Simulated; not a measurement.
# Si5Mo2, PBE with spin-orbit coupling: a self-consistent calculation at fixed positions

Program: an electronic-structure code (development build), plane waves with its own PAW datasets. The cell is a known structure type with other elements put in, at an estimated volume. It was generated, and needn't be a real material.

## Input

Lengths are in Å, energies in eV and positions fractional. Keys for the starting density, mixing and convergence are left out.

```yaml
crystal:
  lattice:
    - [1.821679, 3.155237, 0.0]
    - [-1.821679, 3.155237, 0.0]
    - [0.0, -2.103491, 8.44188]
  atoms:
    - { symbol: Si, position: [0.186, 0.186, 0.558] }
    - { symbol: Si, position: [0.814, 0.814, 0.442] }
    - { symbol: Si, position: [0.333, 0.333, 0.999] }
    - { symbol: Si, position: [0.667, 0.667, 0.001] }
    - { symbol: Si, position: [0.5, 0.5, 0.5] }
    - { symbol: Mo, position: [0.075, 0.075, 0.225] }
    - { symbol: Mo, position: [0.925, 0.925, 0.775] }
kpoints:
  mp_grid: { grid: [6, 6, 2], shift: [0.5, 0.5, 0.5] }
magnetization:
  noncollinear: true
  spin_orbit: true
scf:
  occupations: { method: fermi_dirac }
hamiltonian:
  pseudopotentials: { kind: paw_fr }
  xc: pbe
basis:
  ecutwfc: 420
```

## Result

- Free energy: -13085.1169 eV per cell, -1869.3024 eV per atom (its zero depends on the PAW datasets)
- Energy extrapolated to zero smearing: -13084.9989 eV per cell
- Valence electrons: 48
- k-points at the start of the run: 21
- Spin: spinor wavefunctions, with every site's spin moment under 0.01 μB

Electrons near each atom are the smooth valence density's integral over a sphere (radii in Å: Si 1.40, Mo 1.40). The spheres may overlap, only waves up to 11 Å⁻¹ are summed, and the values aren't ionic charges.

| Atom | Electrons |
|---|---|
| Si 1 | 4.65 |
| Si 2 | 4.65 |
| Si 3 | 4.28 |
| Si 4 | 4.28 |
| Si 5 | 4.83 |
| Mo 6 | 12.52 |
| Mo 7 | 12.52 |

Long-wave Fourier components of the smooth valence density, as its integral over the cell times exp(-iG·r), in electrons:

| h k l | d, Å | Re | Im |
|---|---|---|---|
| 0 0 1 | 8.442 | 1.02 | 0.00 |
| 0 0 2 | 4.221 | -9.63 | 0.00 |
| 1 0 0 | 3.131 | 12.8 | 0.00 |
| 0 1 0 | 3.131 | 12.8 | 0.00 |
| 1 1 -1 | 3.131 | 12.8 | 0.00 |
| 1 0 -1 | 3.062 | 7.64 | 0.00 |
| 0 1 -1 | 3.062 | 7.64 | 0.00 |
| 1 1 0 | 3.062 | 7.63 | 0.00 |
| 1 0 1 | 2.824 | -4.53 | 0.00 |
| 0 1 1 | 2.824 | -4.53 | 0.00 |
| 1 1 -2 | 2.824 | -4.53 | 0.00 |
| 0 0 3 | 2.814 | -6.62 | 0.00 |
| 0 1 -2 | 2.678 | -9.74 | 0.00 |
| 1 0 -2 | 2.678 | -9.74 | 0.00 |

This state isn't known to be the ground state.
